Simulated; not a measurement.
# Ca, a composed functional: a self-consistent calculation at fixed positions

Program: an electronic-structure code (development build), plane waves with its own PAW datasets. The cell is a known structure type with other elements put in, at an estimated volume. It was generated, and needn't be a real material.

## Input

Lengths are in Å, energies in eV and positions fractional. Keys for the starting density, mixing and convergence are left out.

```yaml
crystal:
  lattice:
    - [-2.101764, 2.101764, 2.101764]
    - [2.101764, -2.101764, 2.101764]
    - [2.101764, 2.101764, -2.101764]
  atoms:
    - { symbol: Ca, position: [0.0, 0.0, 0.0] }
kpoints:
  mp_grid: { grid: [6, 6, 6], shift: [0.0, 0.0, 0.0] }
magnetization:
  spin_polarized: false
scf:
  occupations: { method: cold, width: 0.0174 }
  lower_state_search: "off"
hamiltonian:
  pseudopotentials: { kind: paw }
  xc: { exchange: r2scan, correlation: pbesol }
basis:
  ecutwfc: 500
```

## Result

- Free energy: -1824.9216 eV per cell, -1824.9216 eV per atom (its zero depends on the PAW datasets)
- Energy extrapolated to zero smearing: -1824.9215 eV per cell
- Valence electrons: 10
- k-points at the start of the run: 16
- Spin: not polarised

Electrons near each atom are the smooth valence density's integral over a sphere (radii in Å: Ca 1.40). The spheres may overlap, only waves up to 11 Å⁻¹ are summed, and the values aren't ionic charges.

| Atom | Electrons |
|---|---|
| Ca 1 | 8.35 |

Long-wave Fourier components of the smooth valence density, as its integral over the cell times exp(-iG·r), in electrons:

| h k l | d, Å | Re | Im |
|---|---|---|---|
| 0 0 1 | 2.972 | 5.47 | 0.00 |
| 0 1 0 | 2.972 | 5.47 | 0.00 |
| 0 1 -1 | 2.972 | 5.47 | 0.00 |
| 1 0 0 | 2.972 | 5.47 | 0.00 |
| 1 0 -1 | 2.972 | 5.47 | 0.00 |
| 1 -1 0 | 2.972 | 5.47 | 0.00 |
| 1 1 -1 | 2.102 | 3.95 | 0.00 |
| 1 -1 1 | 2.102 | 3.95 | 0.00 |
| 1 -1 -1 | 2.102 | 3.95 | 0.00 |
| 2 -1 -1 | 1.716 | 2.77 | 0.00 |
| 0 1 1 | 1.716 | 2.77 | 0.00 |
| 0 1 -2 | 1.716 | 2.77 | 0.00 |
| 0 2 -1 | 1.716 | 2.77 | 0.00 |
| 1 0 1 | 1.716 | 2.77 | 0.00 |

This state isn't known to be the ground state.
